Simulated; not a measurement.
# N2U2, r2SCAN +U with spin-orbit coupling: a self-consistent calculation at fixed positions

Program: an electronic-structure code (development build), plane waves with its own PAW datasets. The cell is a known structure type with other elements put in, at an estimated volume. It was generated, and needn't be a real material.

## Input

Lengths are in Å, energies in eV and positions fractional. Keys for the starting density, mixing and convergence are left out.

```yaml
crystal:
  lattice:
    - [0.0, 2.477141, 2.477141]
    - [4.954282, 0.0, 4.954282]
    - [2.477141, 2.477141, 0.0]
  atoms:
    - { symbol: "N", position: [0.0, 0.0, 0.0] }
    - { symbol: "N", position: [0.0, 0.5, 0.0] }
    - { symbol: U, position: [0.5, 0.25, 0.5], spin: 2, spin_axis: [0.70711, 0.70711, 0.0] }
    - { symbol: U, position: [0.5, 0.75, 0.5], spin: -2, spin_axis: [0.70711, 0.70711, 0.0] }
kpoints:
  mp_grid: { grid: [6, 3, 6], shift: [0.0, 0.0, 0.0] }
magnetization:
  noncollinear: true
  spin_orbit: true
scf:
  occupations: { method: gaussian, width: 0.0726 }
hamiltonian:
  pseudopotentials: { kind: paw_fr }
  xc: r2scan
  hubbard:
    projectors: all-electron-ortho-atomic
    sites: [{ species: U, l: f, u_eff: 6.04 }]
basis:
  ecutwfc: 500
```

## Result

- Free energy: -28910.1999 eV per cell, -7227.5500 eV per atom (its zero depends on the PAW datasets)
- Energy extrapolated to zero smearing: -28910.1981 eV per cell
- Valence electrons: 38
- k-points at the start of the run: 108 (the crystal's symmetry wasn't imposed)
- Spin: spinor wavefunctions
- Total spin moment of the cell: about (0.0, 0.0, 0.0) μB

Electrons near each atom are the smooth valence density's integral over a sphere (radii in Å: N 1.02, U 1.40). The spheres may overlap, only waves up to 11 Å⁻¹ are summed, and the values aren't ionic charges. The spin moments are the program's own, under a smooth weight round each atom that overlaps its neighbours', so an atom can show some of a neighbour's spin and they needn't add up to the total.

| Atom | Electrons | Spin moment (x, y, z), μB |
|---|---|---|
| N 1 | 4.99 | 0.00, 0.00, 0.00 |
| N 2 | 4.99 | 0.00, 0.00, 0.00 |
| U 3 | 10.94 | 1.15, 1.15, 0.00 |
| U 4 | 10.94 | -1.15, -1.15, 0.00 |

Eigenvalues of the Hubbard occupation matrices (spin and orbital together):

- U 3 5f: 0.01 0.02 0.02 0.02 0.03 0.03 0.04 0.04 0.05 0.05 0.06 0.07 0.99 0.99
- U 4 5f: 0.01 0.02 0.02 0.02 0.03 0.03 0.04 0.04 0.05 0.05 0.06 0.07 0.99 0.99

Long-wave Fourier components of the smooth valence density, as the integral over the cell of the density times exp(-iG·r), in electrons:

| h k l | d, Å | Re | Im |
|---|---|---|---|
| 0 1 1 | 2.987 | 0.00 | -0.03 |
| 1 1 1 | 2.987 | 0.00 | -0.03 |
| 0 0 1 | 2.860 | -3.28 | 0.00 |
| 0 2 0 | 2.860 | -3.27 | 0.00 |
| 1 0 0 | 2.860 | -3.28 | 0.00 |
| 1 2 1 | 2.860 | -3.28 | 0.00 |
| 0 2 1 | 2.477 | 13.3 | 0.00 |
| 1 0 1 | 2.477 | 13.3 | 0.00 |
| 1 2 0 | 2.477 | 13.3 | 0.00 |
| 0 1 -1 | 2.273 | 0.00 | 0.07 |
| 1 3 1 | 2.273 | 0.00 | -0.07 |
| 0 3 1 | 1.907 | 0.00 | 0.05 |
| 1 -1 1 | 1.907 | 0.00 | 0.05 |
| 1 4 1 | 1.752 | 5.32 | 0.00 |

This state isn't known to be the ground state. An open f shell has many self-consistent states, and a run often ends in a higher one.
